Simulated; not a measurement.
# I2Na2O4H8, PBE: a self-consistent calculation at fixed positions

Program: an electronic-structure code (development build), plane waves with its own PAW datasets. The cell is strained, with displaced atoms. It was generated, and needn't be a real material.

## Input

Lengths are in Å, energies in eV and positions fractional. Keys for the starting density, mixing and convergence are left out.

```yaml
crystal:
  lattice:
    - [5.902417, -6.9e-05, 0.006828]
    - [-2.938372, 6.593608, -0.051066]
    - [-1.021629, -3.20748, 6.398583]
  atoms:
    - { symbol: I, position: [0.138777, 0.881058, 0.212247] }
    - { symbol: I, position: [0.85878, 0.125736, 0.774177] }
    - { symbol: Na, position: [0.820602, 0.646721, 0.480974] }
    - { symbol: Na, position: [0.171732, 0.348045, 0.514643] }
    - { symbol: O, position: [0.378801, 0.509024, 0.288175] }
    - { symbol: O, position: [0.639487, 0.492594, 0.719256] }
    - { symbol: O, position: [0.217769, 0.725788, 0.717169] }
    - { symbol: O, position: [0.785962, 0.277867, 0.289384] }
    - { symbol: H, position: [0.386706, 0.846595, 0.736512] }
    - { symbol: H, position: [0.618202, 0.145965, 0.26792] }
    - { symbol: H, position: [0.213959, 0.749103, 0.854187] }
    - { symbol: H, position: [0.790399, 0.255301, 0.143125] }
    - { symbol: H, position: [0.280352, 0.377285, 0.148448] }
    - { symbol: H, position: [0.720607, 0.628807, 0.85572] }
    - { symbol: H, position: [0.340258, 0.629802, 0.28662] }
    - { symbol: H, position: [0.659066, 0.373142, 0.71979] }
kpoints:
  mp_grid: { grid: [4, 3, 3], shift: [0.0, 0.5, 0.0] }
magnetization:
  spin_polarized: false
scf:
  occupations: { method: fermi_dirac }
  lower_state_search: "off"
hamiltonian:
  pseudopotentials: { kind: paw }
  xc: pbe
basis:
  ecutwfc: 420
```

## Result

- Free energy: -20402.6960 eV per cell, -1275.1685 eV per atom (its zero depends on the PAW datasets)
- Energy extrapolated to zero smearing: -20402.6960 eV per cell
- Valence electrons: 84
- k-points at the start of the run: 19
- Spin: not polarised

Electrons near each atom are the smooth valence density's integral over a sphere (radii in Å: I 1.40, Na 1.40, O 0.95, H 0.66). The spheres may overlap, only waves up to 11 Å⁻¹ are summed, and the values aren't ionic charges.

| Atom | Electrons |
|---|---|
| I 1 | 15.14 |
| I 2 | 15.14 |
| Na 3 | 8.28 |
| Na 4 | 8.27 |
| O 5 | 5.97 |
| O 6 | 6.04 |
| O 7 | 6.02 |
| O 8 | 5.94 |
| H 9 | 1.04 |
| H 10 | 0.97 |
| H 11 | 1.10 |
| H 12 | 0.93 |
| H 13 | 1.00 |
| H 14 | 1.00 |
| H 15 | 0.99 |
| H 16 | 1.19 |

Long-wave Fourier components of the smooth valence density, as its integral over the cell times exp(-iG·r), in electrons:

| h k l | d, Å | Re | Im |
|---|---|---|---|
| 0 0 1 | 6.376 | -14.0 | 0.15 |
| 0 1 0 | 5.873 | -2.87 | -0.48 |
| 0 1 -1 | 5.841 | 7.07 | 1.20 |
| 1 -1 0 | 5.372 | -1.02 | -0.33 |
| 1 0 0 | 5.084 | 17.9 | 0.72 |
| 1 0 -1 | 4.837 | 14.7 | -1.30 |
| 1 -1 1 | 4.245 | -22.5 | -2.57 |
| 1 -1 -1 | 3.985 | 9.71 | -0.01 |
| 0 1 1 | 3.584 | 20.1 | 0.91 |
| 0 1 -2 | 3.562 | -18.6 | 2.60 |
| 1 1 -1 | 3.525 | 12.5 | 0.24 |
| 1 0 1 | 3.454 | -15.9 | -0.75 |
| 1 -2 1 | 3.427 | -23.1 | -1.03 |
| 1 -2 0 | 3.360 | -36.0 | -0.39 |

This state isn't known to be the ground state.
